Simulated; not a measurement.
# Rb4Sn2Pt4, r2SCAN: a self-consistent calculation at fixed positions

Program: an electronic-structure code (development build), plane waves with its own PAW datasets. The cell is a known structure type with other elements put in, at an estimated volume. It was generated, and needn't be a real material.

## Input

Lengths are in Å, energies in eV and positions fractional. Keys for the starting density, mixing and convergence are left out.

```yaml
crystal:
  lattice:
    - [0.0, 0.0, 6.757659]
    - [6.801464, -3.628032, 3.37883]
    - [6.801464, 3.628032, -3.37883]
  atoms:
    - { symbol: Rb, position: [0.3417, 0.0125, 0.6959] }
    - { symbol: Rb, position: [0.6583, 0.9875, 0.3041] }
    - { symbol: Rb, position: [0.1583, 0.6959, 0.0125] }
    - { symbol: Rb, position: [0.8417, 0.3041, 0.9875] }
    - { symbol: Sn, position: [0.25, 0.5, 0.5] }
    - { symbol: Sn, position: [0.75, 0.5, 0.5] }
    - { symbol: Pt, position: [0.3189, 0.7838, 0.4216] }
    - { symbol: Pt, position: [0.6811, 0.2162, 0.5784] }
    - { symbol: Pt, position: [0.1811, 0.4216, 0.7838] }
    - { symbol: Pt, position: [0.8189, 0.5784, 0.2162] }
kpoints:
  mp_grid: { grid: [4, 3, 3], shift: [0.5, 0.0, 0.0] }
magnetization:
  spin_polarized: false
scf:
  occupations: { method: gaussian, width: 0.0646 }
  lower_state_search: "off"
hamiltonian:
  pseudopotentials: { kind: paw }
  xc: r2scan
basis:
  ecutwfc: 500
```

## Result

- Free energy: -75337.2484 eV per cell, -7533.7248 eV per atom (its zero depends on the PAW datasets)
- Energy extrapolated to zero smearing: -75337.2391 eV per cell
- Valence electrons: 136
- k-points at the start of the run: 12
- Spin: not polarised

Electrons near each atom are the smooth valence density's integral over a sphere (radii in Å: Rb 1.40, Sn 1.40, Pt 1.40). The spheres may overlap, only waves up to 11 Å⁻¹ are summed, and the values aren't ionic charges.

| Atom | Electrons |
|---|---|
| Rb 1 | 7.47 |
| Rb 2 | 7.47 |
| Rb 3 | 7.47 |
| Rb 4 | 7.47 |
| Sn 5 | 12.50 |
| Sn 6 | 12.50 |
| Pt 7 | 17.04 |
| Pt 8 | 17.04 |
| Pt 9 | 17.04 |
| Pt 10 | 17.04 |

Long-wave Fourier components of the smooth valence density, as its integral over the cell times exp(-iG·r), in electrons:

| h k l | d, Å | Re | Im |
|---|---|---|---|
| 0 1 1 | 6.801 | 35.1 | 0.00 |
| 0 0 1 | 6.402 | -36.2 | 0.00 |
| 0 1 0 | 6.402 | -36.2 | 0.00 |
| 1 -1 -1 | 4.000 | 29.1 | 0.00 |
| 1 0 -2 | 4.000 | -29.1 | 0.00 |
| 1 1 1 | 4.000 | -29.1 | 0.00 |
| 1 2 0 | 4.000 | 29.1 | 0.00 |
| 0 1 2 | 3.845 | -22.2 | 0.00 |
| 0 2 1 | 3.845 | -22.2 | 0.00 |
| 0 1 -1 | 3.628 | -22.5 | 0.00 |
| 0 2 2 | 3.401 | -39.8 | 0.00 |
| 2 1 -1 | 3.379 | 49.7 | 0.00 |
| 0 0 2 | 3.201 | 10.4 | 0.00 |
| 0 2 0 | 3.201 | 10.4 | 0.00 |

This state isn't known to be the ground state.
